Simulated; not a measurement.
# RbF3V, r2SCAN0: a self-consistent calculation at fixed positions

Program: an electronic-structure code (development build), plane waves with its own PAW datasets. The cell matches entry 4344528 of the Crystallography Open Database, at 1.024 times its volume per atom.

## Input

Lengths are in Å, energies in eV and positions fractional. Keys for the starting density, mixing and convergence are left out.

```yaml
crystal:
  lattice:
    - [4.214475, 0.0, 0.0]
    - [0.0, 4.214475, 0.0]
    - [0.0, 0.0, 4.214475]
  atoms:
    - { symbol: Rb, position: [0.0, 0.0, 0.0] }
    - { symbol: F, position: [0.5, 0.5, 0.0] }
    - { symbol: F, position: [0.0, 0.5, 0.5] }
    - { symbol: F, position: [0.5, 0.0, 0.5] }
    - { symbol: V, position: [0.5, 0.5, 0.5], spin: 2.0 }
kpoints:
  mp_grid: { grid: [3, 3, 3], shift: [0, 0, 0] }
magnetization:
  spin_polarized: true
scf:
  occupations: { method: fermi_dirac }
hamiltonian:
  pseudopotentials: { kind: paw }
  xc: r2scan0
basis:
  ecutwfc: 500
```

## Result

The hybrid ran on the mesh above. Its free energy and density were then corrected to a 4×4×4 mesh, by adding the change that an r2SCAN run showed between the two meshes.

- Free energy: -8628.9074 eV per cell, -1725.7815 eV per atom (its zero depends on the PAW datasets)
- Valence electrons: 43
- k-points at the start of the run: 4
- Spin: collinear
- Total spin moment of the cell: about 3.0 μB

Electrons near each atom are the smooth valence density's integral over a sphere (radii in Å: Rb 1.40, F 0.96, V 1.40). The spheres may overlap, only waves up to 11 Å⁻¹ are summed, and the values aren't ionic charges. The spin moments are the program's own, from other spheres that don't overlap.

| Atom | Electrons | Spin moment, μB |
|---|---|---|
| Rb 1 | 7.46 | 0.00 |
| F 2 | 6.78 | 0.03 |
| F 3 | 6.78 | 0.03 |
| F 4 | 6.78 | 0.03 |
| V 5 | 12.10 | 2.33 |

Long-wave Fourier components of the smooth valence density, as its integral over the cell times exp(-iG·r), in electrons:

| h k l | d, Å | Re | Im |
|---|---|---|---|
| 0 0 1 | 4.215 | -10.5 | 0.00 |
| 0 1 0 | 4.215 | -10.5 | 0.00 |
| 1 0 0 | 4.215 | -10.5 | 0.00 |
| 0 1 1 | 2.980 | 6.92 | 0.00 |
| 0 1 -1 | 2.980 | 6.92 | 0.00 |
| 1 0 1 | 2.980 | 6.92 | 0.00 |
| 1 0 -1 | 2.980 | 6.92 | 0.00 |
| 1 1 0 | 2.980 | 6.92 | 0.00 |
| 1 -1 0 | 2.980 | 6.92 | 0.00 |
| 1 1 1 | 2.433 | 10.4 | 0.00 |
| 1 1 -1 | 2.433 | 10.4 | 0.00 |
| 1 -1 1 | 2.433 | 10.4 | 0.00 |
| 1 -1 -1 | 2.433 | 10.4 | 0.00 |
| 0 0 2 | 2.107 | 21.1 | 0.00 |

This state isn't known to be the ground state. A hybrid can settle in a wrong state on a partly filled d or f shell, so these values are doubtful.
